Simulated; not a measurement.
# SeO3Ho2, r2SCAN: a self-consistent calculation at fixed positions

Program: an electronic-structure code (development build), plane waves with its own PAW datasets. The cell is a known structure type with other elements put in, at an estimated volume. It was generated, and needn't be a real material.

## Input

Lengths are in Å, energies in eV and positions fractional. Keys for the starting density, mixing and convergence are left out.

```yaml
crystal:
  lattice:
    - [2.562496, 2.416345, 0.0]
    - [2.562496, -2.416345, 0.0]
    - [1.627828, 0.0, -11.380761]
  atoms:
    - { symbol: Se, position: [0.702, 0.702, 0.495] }
    - { symbol: O, position: [0.183, 0.183, 0.503] }
    - { symbol: O, position: [0.837, 0.837, 0.323] }
    - { symbol: Ho, position: [0.312, 0.312, 0.273] }
    - { symbol: Ho, position: [0.182, 0.182, 0.719] }
    - { symbol: O, position: [0.718, 0.718, 0.662] }
kpoints:
  mp_grid: { grid: [5, 5, 2], shift: [0.5, 0.5, 0.0] }
magnetization:
  spin_polarized: false
scf:
  occupations: { method: cold, width: 0.2137 }
hamiltonian:
  pseudopotentials: { kind: paw }
  xc: r2scan
basis:
  ecutwfc: 500
```

## Result

- Free energy: -29840.0498 eV per cell, -4973.3416 eV per atom (its zero depends on the PAW datasets)
- Energy extrapolated to zero smearing: -29839.9231 eV per cell
- Valence electrons: 76
- k-points at the start of the run: 26 (the crystal's symmetry wasn't imposed)
- Spin: not polarised

Electrons near each atom are the smooth valence density's integral over a sphere (radii in Å: Se 1.40, O 0.95, Ho 1.40). The spheres may overlap, only waves up to 11 Å⁻¹ are summed, and the values aren't ionic charges.

| Atom | Electrons |
|---|---|
| Se 1 | 15.07 |
| O 2 | 5.48 |
| O 3 | 5.67 |
| Ho 4 | 18.85 |
| Ho 5 | 18.84 |
| O 6 | 5.68 |

Long-wave Fourier components of the smooth valence density, as its integral over the cell times exp(-iG·r), in electrons:

| h k l | d, Å | Re | Im |
|---|---|---|---|
| 0 0 1 | 11.381 | -33.9 | -0.81 |
| 0 0 2 | 5.690 | -20.0 | -1.57 |
| 0 0 3 | 3.794 | 8.10 | 1.73 |
| 0 1 0 | 3.499 | 0.63 | -11.6 |
| 1 0 0 | 3.499 | 0.62 | -11.6 |
| 0 1 1 | 3.440 | 0.27 | 2.20 |
| 1 0 1 | 3.440 | 0.25 | 2.19 |
| 0 1 -1 | 3.256 | 0.68 | -14.5 |
| 1 0 -1 | 3.256 | 0.69 | -14.4 |
| 0 1 2 | 3.120 | -3.77 | 24.6 |
| 1 0 2 | 3.120 | -3.77 | 24.6 |
| 0 1 -2 | 2.859 | -1.62 | 25.8 |
| 1 0 -2 | 2.859 | -1.60 | 25.8 |
| 0 0 4 | 2.845 | 31.7 | 2.40 |

This state isn't known to be the ground state.
